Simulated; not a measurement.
# Br6Pr2, a composed functional: a self-consistent calculation at fixed positions

Program: an electronic-structure code (development build), plane waves with its own PAW datasets. The cell is a crystal's, with a point defect. It was generated, and needn't be a real material.

## Input

Lengths are in Å, energies in eV and positions fractional. Keys for the starting density, mixing and convergence are left out.

```yaml
crystal:
  lattice:
    - [3.99489, 6.681525, 0.040263]
    - [-4.061178, 6.719796, -0.045444]
    - [0.047763, -0.001667, 4.416354]
  atoms:
    - { symbol: Br, position: [0.267589, 0.095027, 0.216672] }
    - { symbol: Br, position: [0.934192, 0.354731, 0.756374] }
    - { symbol: Br, position: [0.634899, 0.28856, 0.245437] }
    - { symbol: Br, position: [0.690832, 0.91618, 0.746927] }
    - { symbol: Pr, position: [0.086001, 0.639056, 0.20513] }
    - { symbol: Br, position: [0.358294, 0.691289, 0.732963] }
    - { symbol: Pr, position: [0.67169, 0.681349, 0.164576] }
    - { symbol: Br, position: [0.332165, 0.35901, 0.759347] }
kpoints:
  mp_grid: { grid: [3, 3, 4], shift: [0.5, 0.5, 0.0] }
magnetization:
  spin_polarized: false
scf:
  occupations: { method: fermi_dirac, width: 0.0143 }
  lower_state_search: "off"
hamiltonian:
  pseudopotentials: { kind: paw }
  xc: { exchange: rpw86, correlation: lda }
basis:
  ecutwfc: 420
```

## Result

- Free energy: -31272.5233 eV per cell, -3909.0654 eV per atom (its zero depends on the PAW datasets)
- Energy extrapolated to zero smearing: -31272.5103 eV per cell
- Valence electrons: 68
- k-points at the start of the run: 19
- Spin: not polarised

Electrons near each atom are the smooth valence density's integral over a sphere (radii in Å: Br 1.40, Pr 1.40). The spheres may overlap, only waves up to 11 Å⁻¹ are summed, and the values aren't ionic charges.

| Atom | Electrons |
|---|---|
| Br 1 | 6.06 |
| Br 2 | 6.05 |
| Br 3 | 6.07 |
| Br 4 | 6.15 |
| Pr 5 | 10.39 |
| Br 6 | 6.16 |
| Pr 7 | 10.43 |
| Br 8 | 6.13 |

Long-wave Fourier components of the smooth valence density, as its integral over the cell times exp(-iG·r), in electrons:

| h k l | d, Å | Re | Im |
|---|---|---|---|
| 0 1 0 | 6.933 | -12.1 | 7.59 |
| 1 0 0 | 6.874 | -3.95 | 0.62 |
| 1 1 0 | 6.700 | -9.14 | 1.68 |
| 0 0 1 | 4.416 | 7.65 | -5.77 |
| 1 -1 0 | 4.027 | -1.09 | 1.12 |
| 1 2 0 | 3.922 | -3.62 | -6.18 |
| 2 1 0 | 3.890 | 3.40 | -0.61 |
| 0 1 -1 | 3.756 | -7.70 | 1.88 |
| 1 0 1 | 3.746 | 2.47 | -0.48 |
| 0 1 1 | 3.693 | 2.86 | 5.40 |
| 1 1 -1 | 3.688 | -3.18 | -3.49 |
| 1 1 1 | 3.686 | -3.76 | 0.75 |
| 1 0 -1 | 3.685 | -2.12 | 3.74 |
| 0 2 0 | 3.467 | -9.78 | -5.63 |

This state isn't known to be the ground state.
